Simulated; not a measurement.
# Cr, PBE: a self-consistent calculation at fixed positions

Program: an electronic-structure code (development build), plane waves with its own PAW datasets. The system is an isolated atom, molecule or cluster in a periodic box.

## Input

Lengths are in Å, energies in eV and positions fractional. Keys for the starting density, mixing and convergence are left out.

```yaml
crystal:
  lattice:
    - [6.958011, 0.0, 0.0]
    - [0.0, 6.334856, 0.0]
    - [0.0, 0.0, 5.402778]
  atoms:
    - { symbol: Cr, position: [0.185509, 0.524958, 0.944112] }
kpoints:
  mp_grid: { grid: [1, 1, 1], shift: [0.0, 0.0, 0.0] }
magnetization:
  spin_polarized: false
scf:
  occupations: { method: fermi_dirac }
  lower_state_search: "off"
hamiltonian:
  pseudopotentials: { kind: paw }
  xc: pbe
basis:
  ecutwfc: 420
```

## Result

- Free energy: -3369.9434 eV per cell, -3369.9434 eV per atom (its zero depends on the PAW datasets)
- Energy extrapolated to zero smearing: -3369.5564 eV per cell
- Valence electrons: 14
- k-points at the start of the run: 1
- Spin: not polarised

Electrons near each atom are the smooth valence density's integral over a sphere (radii in Å: Cr 1.40). The spheres may overlap, only waves up to 11 Å⁻¹ are summed, and the values aren't ionic charges.

| Atom | Electrons |
|---|---|
| Cr 1 | 12.49 |

Long-wave Fourier components of the smooth valence density, as its integral over the cell times exp(-iG·r), in electrons:

| h k l | d, Å | Re | Im |
|---|---|---|---|
| 1 0 0 | 6.958 | 4.99 | -11.6 |
| 0 1 0 | 6.335 | -12.2 | 1.93 |
| 0 0 1 | 5.403 | 11.1 | 4.06 |
| 1 1 0 | 4.684 | -2.81 | 11.1 |
| 1 -1 0 | 4.684 | -6.09 | 9.67 |
| 1 0 1 | 4.267 | 7.54 | -7.99 |
| 1 0 -1 | 4.267 | 0.59 | -11.0 |
| 0 1 1 | 4.111 | -10.6 | -2.09 |
| 0 1 -1 | 4.111 | -9.45 | 5.26 |
| 1 1 1 | 3.539 | -5.73 | 8.39 |
| 1 1 -1 | 3.539 | 1.04 | 10.1 |
| 1 -1 1 | 3.539 | -8.04 | 6.21 |
| 1 -1 -1 | 3.539 | -2.13 | 9.94 |
| 2 0 0 | 3.479 | -7.03 | -7.39 |

This state isn't known to be the ground state.
